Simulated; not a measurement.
# Y4Ge4Al4, PBE: a self-consistent calculation at fixed positions

Program: an electronic-structure code (development build), plane waves with its own PAW datasets. The cell is strained, with displaced atoms. It was generated, and needn't be a real material.

## Input

Lengths are in Å, energies in eV and positions fractional. Keys for the starting density, mixing and convergence are left out.

```yaml
crystal:
  lattice:
    - [6.116514, 5.163283, -0.039681]
    - [2.021369, -5.14295, -0.041732]
    - [0.057934, -0.023609, -5.756896]
  atoms:
    - { symbol: "Y", position: [0.16972, 0.550574, 0.726752] }
    - { symbol: "Y", position: [0.673531, 0.020548, 0.742932] }
    - { symbol: "Y", position: [0.325615, 0.9755, 0.22862] }
    - { symbol: "Y", position: [0.869229, 0.452863, 0.258483] }
    - { symbol: Ge, position: [0.319737, 0.110992, 0.796718] }
    - { symbol: Ge, position: [0.801203, 0.614308, 0.753122] }
    - { symbol: Ge, position: [0.20277, 0.437884, 0.256932] }
    - { symbol: Ge, position: [0.710277, 0.902471, 0.232136] }
    - { symbol: Al, position: [0.989334, 0.959586, 0.00037] }
    - { symbol: Al, position: [0.520189, 0.513594, 0.99312] }
    - { symbol: Al, position: [0.053662, 0.010439, 0.559672] }
    - { symbol: Al, position: [0.487076, 0.531218, 0.491899] }
kpoints:
  mp_grid: { grid: [3, 4, 3], shift: [0.0, 0.0, 0.5] }
magnetization:
  spin_polarized: false
scf:
  occupations: { method: fermi_dirac, width: 0.043 }
  lower_state_search: "off"
hamiltonian:
  pseudopotentials: { kind: paw }
  xc: pbe
basis:
  ecutwfc: 420
```

## Result

- Free energy: -34730.4113 eV per cell, -2894.2009 eV per atom (its zero depends on the PAW datasets)
- Energy extrapolated to zero smearing: -34730.3997 eV per cell
- Valence electrons: 112
- k-points at the start of the run: 19
- Spin: not polarised

Electrons near each atom are the smooth valence density's integral over a sphere (radii in Å: Y 1.40, Ge 1.40, Al 1.40). The spheres may overlap, only waves up to 11 Å⁻¹ are summed, and the values aren't ionic charges.

| Atom | Electrons |
|---|---|
| Y 1 | 8.98 |
| Y 2 | 8.97 |
| Y 3 | 9.04 |
| Y 4 | 8.94 |
| Ge 5 | 13.25 |
| Ge 6 | 13.20 |
| Ge 7 | 13.20 |
| Ge 8 | 13.12 |
| Al 9 | 2.28 |
| Al 10 | 2.20 |
| Al 11 | 2.22 |
| Al 12 | 2.12 |

Long-wave Fourier components of the smooth valence density, as its integral over the cell times exp(-iG·r), in electrons:

| h k l | d, Å | Re | Im |
|---|---|---|---|
| 1 0 0 | 7.581 | 1.43 | -1.18 |
| 0 0 1 | 5.756 | 3.90 | 0.26 |
| 0 1 0 | 5.233 | -0.51 | 3.82 |
| 1 -1 0 | 5.148 | -2.62 | 1.70 |
| 1 0 1 | 4.619 | -4.87 | -3.43 |
| 1 0 -1 | 4.550 | -0.75 | 1.96 |
| 0 1 1 | 3.910 | 5.20 | 0.82 |
| 1 -1 -1 | 3.853 | -20.6 | -7.86 |
| 0 1 -1 | 3.835 | 6.17 | -2.40 |
| 1 -1 1 | 3.821 | 24.8 | -0.92 |
| 2 0 0 | 3.790 | -42.2 | 3.93 |
| 1 1 0 | 3.777 | -39.0 | 5.48 |
| 2 -1 0 | 3.682 | -5.96 | 5.28 |
| 1 1 1 | 3.190 | -0.60 | -4.04 |

This state isn't known to be the ground state.
